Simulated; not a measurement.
# Sr4Pb2CdS9, a composed functional: a self-consistent calculation at fixed positions

Program: an electronic-structure code (development build), plane waves with its own PAW datasets. The cell is a known structure type with other elements put in, at an estimated volume, with no exact symmetry. It was generated, and needn't be a real material.

## Input

Lengths are in Å, energies in eV and positions fractional. Keys for the starting density, mixing and convergence are left out.

```yaml
crystal:
  lattice:
    - [-0.00698123, 4.06396072, -0.00604899]
    - [6.6926056, -2.0434298, 0.02448621]
    - [2.59224915, 0.01799176, -15.16710333]
  atoms:
    - { symbol: Sr, position: [0.76348, 0.498009, 0.875661] }
    - { symbol: Sr, position: [0.253497, 0.504196, 0.122583] }
    - { symbol: Sr, position: [0.34256, 0.694899, 0.562831] }
    - { symbol: Sr, position: [0.665344, 0.313704, 0.433264] }
    - { symbol: Pb, position: [0.049067, 0.099721, 0.684303] }
    - { symbol: Pb, position: [0.955742, 0.913149, 0.312678] }
    - { symbol: Cd, position: [0.993923, 0.999988, 0.998657] }
    - { symbol: S, position: [0.646522, 0.279224, 0.037528] }
    - { symbol: S, position: [0.365981, 0.722351, 0.960415] }
    - { symbol: S, position: [0.110777, 0.23041, 0.84415] }
    - { symbol: S, position: [0.904579, 0.773842, 0.157004] }
    - { symbol: S, position: [0.997764, 0.993736, 0.498904] }
    - { symbol: S, position: [0.707059, 0.412137, 0.611245] }
    - { symbol: S, position: [0.296799, 0.579412, 0.385244] }
    - { symbol: S, position: [0.417393, 0.825229, 0.725443] }
    - { symbol: S, position: [0.604882, 0.181299, 0.27079] }
kpoints:
  mp_grid: { grid: [5, 3, 2], shift: [0.5, 0.0, 0.5] }
magnetization:
  spin_polarized: false
scf:
  occupations: { method: fermi_dirac }
  lower_state_search: "off"
hamiltonian:
  pseudopotentials: { kind: paw }
  xc: { exchange: { slater: 0.37, rpw86: 0.63 }, correlation: pbe }
basis:
  ecutwfc: 420
```

## Result

- Free energy: -53946.3229 eV per cell, -3371.6452 eV per atom (its zero depends on the PAW datasets)
- Energy extrapolated to zero smearing: -53946.1467 eV per cell
- Valence electrons: 142
- k-points at the start of the run: 15
- Spin: not polarised

Electrons near each atom are the smooth valence density's integral over a sphere (radii in Å: Sr 1.40, Pb 1.40, Cd 1.40, S 1.32). The spheres may overlap, only waves up to 11 Å⁻¹ are summed, and the values aren't ionic charges.

| Atom | Electrons |
|---|---|
| Sr 1 | 8.13 |
| Sr 2 | 8.12 |
| Sr 3 | 8.15 |
| Sr 4 | 8.17 |
| Pb 5 | 11.84 |
| Pb 6 | 11.85 |
| Cd 7 | 18.56 |
| S 8 | 5.23 |
| S 9 | 5.23 |
| S 10 | 5.25 |
| S 11 | 5.24 |
| S 12 | 5.27 |
| S 13 | 5.28 |
| S 14 | 5.29 |
| S 15 | 5.20 |
| S 16 | 5.21 |

Long-wave Fourier components of the smooth valence density, as its integral over the cell times exp(-iG·r), in electrons:

| h k l | d, Å | Re | Im |
|---|---|---|---|
| 0 0 1 | 15.175 | 6.53 | -0.18 |
| 0 0 2 | 7.588 | 15.6 | 0.32 |
| 0 1 0 | 6.597 | 16.0 | -0.65 |
| 0 1 1 | 6.453 | 10.8 | 0.12 |
| 0 1 -1 | 5.715 | -2.02 | 0.19 |
| 0 1 2 | 5.444 | 1.64 | 0.46 |
| 0 0 3 | 5.058 | 24.2 | 1.07 |
| 0 1 -2 | 4.615 | -4.47 | 1.00 |
| 0 1 3 | 4.379 | 24.7 | 0.02 |
| 1 -1 0 | 3.888 | 21.0 | 1.34 |
| 1 0 0 | 3.880 | 23.6 | 0.88 |
| 1 -1 -1 | 3.809 | 16.3 | 0.68 |
| 1 0 1 | 3.806 | 16.8 | 0.37 |
| 0 0 4 | 3.794 | 3.67 | 0.46 |

This state isn't known to be the ground state.
